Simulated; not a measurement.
# Si2Ru2Sm2, PBE: a self-consistent calculation at fixed positions

Program: an electronic-structure code (development build), plane waves with its own PAW datasets. The cell matches entry 1536476 of the Crystallography Open Database, at 0.973 times its volume per atom.

## Input

Lengths are in Å, energies in eV and positions fractional. Keys for the starting density, mixing and convergence are left out.

```yaml
crystal:
  lattice:
    - [4.14457169, 0.0, 0.0]
    - [0.0, 4.14457169, 0.0]
    - [0.0, 0.0, 6.62457717]
  atoms:
    - { symbol: Si, position: [0.25, 0.25, 0.175] }
    - { symbol: Si, position: [0.75, 0.75, 0.825] }
    - { symbol: Ru, position: [0.75, 0.25, 0.0], spin: 2.0 }
    - { symbol: Ru, position: [0.25, 0.75, 0.0], spin: 2.0 }
    - { symbol: Sm, position: [0.25, 0.25, 0.679], spin: 5.0 }
    - { symbol: Sm, position: [0.75, 0.75, 0.321], spin: 5.0 }
kpoints:
  mp_grid: { grid: [4, 4, 3], shift: [0.0, 0.0, 0.5] }
magnetization:
  spin_polarized: true
scf:
  occupations: { method: gaussian, width: 0.0112 }
hamiltonian:
  pseudopotentials: { kind: paw }
  xc: pbe
basis:
  ecutwfc: 420
```

## Result

- Free energy: -29521.8152 eV per cell, -4920.3025 eV per atom (its zero depends on the PAW datasets)
- Energy extrapolated to zero smearing: -29521.8145 eV per cell
- Valence electrons: 72
- k-points at the start of the run: 26 (the crystal's symmetry wasn't imposed)
- Spin: collinear
- Total spin moment of the cell: about 12.1 μB

Electrons near each atom are the smooth valence density's integral over a sphere (radii in Å: Si 1.40, Ru 1.40, Sm 1.40). The spheres may overlap, only waves up to 11 Å⁻¹ are summed, and the values aren't ionic charges. The spin moments are the program's own, from other spheres that don't overlap.

| Atom | Electrons | Spin moment, μB |
|---|---|---|
| Si 1 | 3.98 | -0.01 |
| Si 2 | 3.98 | -0.01 |
| Ru 3 | 15.62 | -0.04 |
| Ru 4 | 15.62 | -0.04 |
| Sm 5 | 13.86 | 5.59 |
| Sm 6 | 13.86 | 5.59 |

Long-wave Fourier components of the smooth valence density, as its integral over the cell times exp(-iG·r), in electrons:

| h k l | d, Å | Re | Im |
|---|---|---|---|
| 0 0 1 | 6.625 | 19.7 | 0.00 |
| 0 1 1 | 3.514 | 15.2 | 0.00 |
| 0 1 -1 | 3.514 | -15.2 | 0.00 |
| 1 0 1 | 3.514 | 15.2 | 0.00 |
| 1 0 -1 | 3.514 | -15.2 | 0.00 |
| 0 0 2 | 3.312 | 7.24 | 0.00 |
| 1 1 0 | 2.931 | -0.20 | 0.00 |
| 1 -1 0 | 2.931 | 0.20 | 0.00 |
| 1 1 1 | 2.680 | 23.4 | 0.00 |
| 1 1 -1 | 2.680 | 23.4 | 0.00 |
| 1 -1 1 | 2.680 | -23.4 | 0.00 |
| 1 -1 -1 | 2.680 | -23.4 | 0.00 |
| 0 1 2 | 2.587 | -12.6 | 0.00 |
| 0 1 -2 | 2.587 | 12.6 | 0.00 |

This state isn't known to be the ground state. An open f shell has many self-consistent states, and a run often ends in a higher one.
